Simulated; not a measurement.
# Ge3LaCo, a composed functional: a self-consistent calculation at fixed positions

Program: an electronic-structure code (development build), plane waves with its own PAW datasets. The cell is a slab in vacuum. It was generated, and needn't be a real material.

## Input

Lengths are in Å, energies in eV and positions fractional. Keys for the starting density, mixing and convergence are left out.

```yaml
crystal:
  lattice:
    - [4.238771, 0.0, 0.0]
    - [-0.102016, -4.327384, 0.0]
    - [0.0, 0.0, 20.13343266]
  atoms:
    - { symbol: Ge, position: [0.821364, 0.916496, 0.45024983] }
    - { symbol: La, position: [0.439471, 0.358986, 0.42218335] }
    - { symbol: Ge, position: [0.276876, 0.893286, 0.53445692] }
    - { symbol: Ge, position: [0.92769, 0.426845, 0.54055103] }
    - { symbol: Co, position: [0.373573, 0.451208, 0.57781665] }
kpoints:
  mp_grid: { grid: [4, 4, 1], shift: [0.0, 0.0, 0.0] }
magnetization:
  spin_polarized: false
scf:
  occupations: { method: fermi_dirac }
  lower_state_search: "off"
hamiltonian:
  pseudopotentials: { kind: paw }
  xc: { exchange: rpw86, correlation: vwn5 }
efield:
  axis: 3
  dipole_correction: true
basis:
  ecutwfc: 420
```

## Result

- Free energy: -24639.6561 eV per cell, -4927.9312 eV per atom (its zero depends on the PAW datasets)
- Energy extrapolated to zero smearing: -24639.6239 eV per cell
- Valence electrons: 70
- k-points at the start of the run: 10
- Spin: not polarised

Electrons near each atom are the smooth valence density's integral over a sphere (radii in Å: Ge 1.40, La 1.40, Co 1.39). The spheres may overlap, only waves up to 11 Å⁻¹ are summed, and the values aren't ionic charges.

| Atom | Electrons |
|---|---|
| Ge 1 | 13.19 |
| La 2 | 8.38 |
| Ge 3 | 13.28 |
| Ge 4 | 13.41 |
| Co 5 | 17.11 |

Long-wave Fourier components of the smooth valence density, as the integral over the cell of the density times exp(-iG·r), in electrons:

| h k l | d, Å | Re | Im |
|---|---|---|---|
| 0 0 1 | 20.133 | -64.5 | 5.15 |
| 0 0 2 | 10.067 | 49.6 | -9.84 |
| 0 0 3 | 6.711 | -29.7 | 13.4 |
| 0 0 4 | 5.033 | 9.51 | -15.0 |
| 0 1 0 | 4.327 | -9.19 | -1.51 |
| 1 0 0 | 4.238 | -2.68 | -8.49 |
| 0 1 1 | 4.231 | 8.74 | -7.69 |
| 0 1 -1 | 4.231 | 6.12 | 9.07 |
| 1 0 1 | 4.147 | 9.46 | 5.94 |
| 1 0 -1 | 4.147 | -6.78 | 8.84 |
| 0 0 5 | 4.027 | 7.02 | 14.5 |
| 0 1 2 | 3.976 | -5.31 | 16.5 |
| 0 1 -2 | 3.976 | -0.19 | -13.7 |
| 1 0 2 | 3.906 | -12.6 | -1.92 |

This state isn't known to be the ground state. Spin polarisation was switched off, and a magnetic state may lie much lower.
